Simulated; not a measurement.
# Ni6MgTe4, LDA with spin-orbit coupling: a self-consistent calculation at fixed positions

Program: an electronic-structure code (development build), plane waves with its own PAW datasets. The cell is a known structure type with other elements put in, at an estimated volume. It was generated, and needn't be a real material.

## Input

Lengths are in Å, energies in eV and positions fractional. Keys for the starting density, mixing and convergence are left out.

```yaml
crystal:
  lattice:
    - [3.703761, 6.415101, 0.0]
    - [-3.703761, 6.415101, 0.0]
    - [0.0, 0.0, 3.788384]
  atoms:
    - { symbol: Ni, position: [0.5355, 0.929, 0.0] }
    - { symbol: Ni, position: [0.929, 0.5355, 0.0] }
    - { symbol: Ni, position: [0.5355, 0.5355, 0.0] }
    - { symbol: Ni, position: [0.1996, 0.6008, 0.5] }
    - { symbol: Ni, position: [0.6008, 0.1996, 0.5] }
    - { symbol: Ni, position: [0.1996, 0.1996, 0.5] }
    - { symbol: Mg, position: [0.0, 0.0, 0.0] }
    - { symbol: Te, position: [0.8151, 0.3698, 0.5] }
    - { symbol: Te, position: [0.3698, 0.8151, 0.5] }
    - { symbol: Te, position: [0.8151, 0.8151, 0.5] }
    - { symbol: Te, position: [0.3333, 0.3334, 0.0] }
kpoints:
  mp_grid: { grid: [3, 3, 5], shift: [0.0, 0.0, 0.0] }
magnetization:
  noncollinear: true
  spin_orbit: true
scf:
  occupations: { method: cold, width: 0.0145 }
hamiltonian:
  pseudopotentials: { kind: paw_fr }
  xc: lda
basis:
  ecutwfc: 420
```

## Result

- Free energy: -63863.2945 eV per cell, -5805.7540 eV per atom (its zero depends on the PAW datasets)
- Energy extrapolated to zero smearing: -63863.2943 eV per cell
- Valence electrons: 182
- k-points at the start of the run: 12
- Spin: spinor wavefunctions, with every site's spin moment under 0.01 μB

Electrons near each atom are the smooth valence density's integral over a sphere (radii in Å: Ni 1.38, Mg 1.40, Te 1.40). The spheres may overlap, only waves up to 11 Å⁻¹ are summed, and the values aren't ionic charges.

| Atom | Electrons |
|---|---|
| Ni 1 | 17.71 |
| Ni 2 | 17.71 |
| Ni 3 | 17.71 |
| Ni 4 | 17.82 |
| Ni 5 | 17.82 |
| Ni 6 | 17.82 |
| Mg 7 | 8.83 |
| Te 8 | 14.39 |
| Te 9 | 14.39 |
| Te 10 | 14.39 |
| Te 11 | 14.49 |

Long-wave Fourier components of the smooth valence density, as its integral over the cell times exp(-iG·r), in electrons:

| h k l | d, Å | Re | Im |
|---|---|---|---|
| 0 1 0 | 6.415 | -17.1 | -3.96 |
| 1 0 0 | 6.415 | -17.1 | -3.97 |
| 1 1 0 | 6.415 | -17.1 | 3.97 |
| 0 0 1 | 3.788 | -14.6 | 0.00 |
| 1 -1 0 | 3.704 | -8.90 | 0.01 |
| 1 2 0 | 3.704 | -8.90 | -0.01 |
| 2 1 0 | 3.704 | -8.90 | 0.00 |
| 0 1 1 | 3.262 | -11.2 | 11.2 |
| 0 1 -1 | 3.262 | -11.2 | 11.2 |
| 1 0 1 | 3.262 | -11.2 | 11.2 |
| 1 0 -1 | 3.262 | -11.2 | 11.2 |
| 1 1 1 | 3.262 | -11.2 | -11.2 |
| 1 1 -1 | 3.262 | -11.2 | -11.2 |
| 0 2 0 | 3.208 | 3.80 | 1.55 |

This state isn't known to be the ground state.
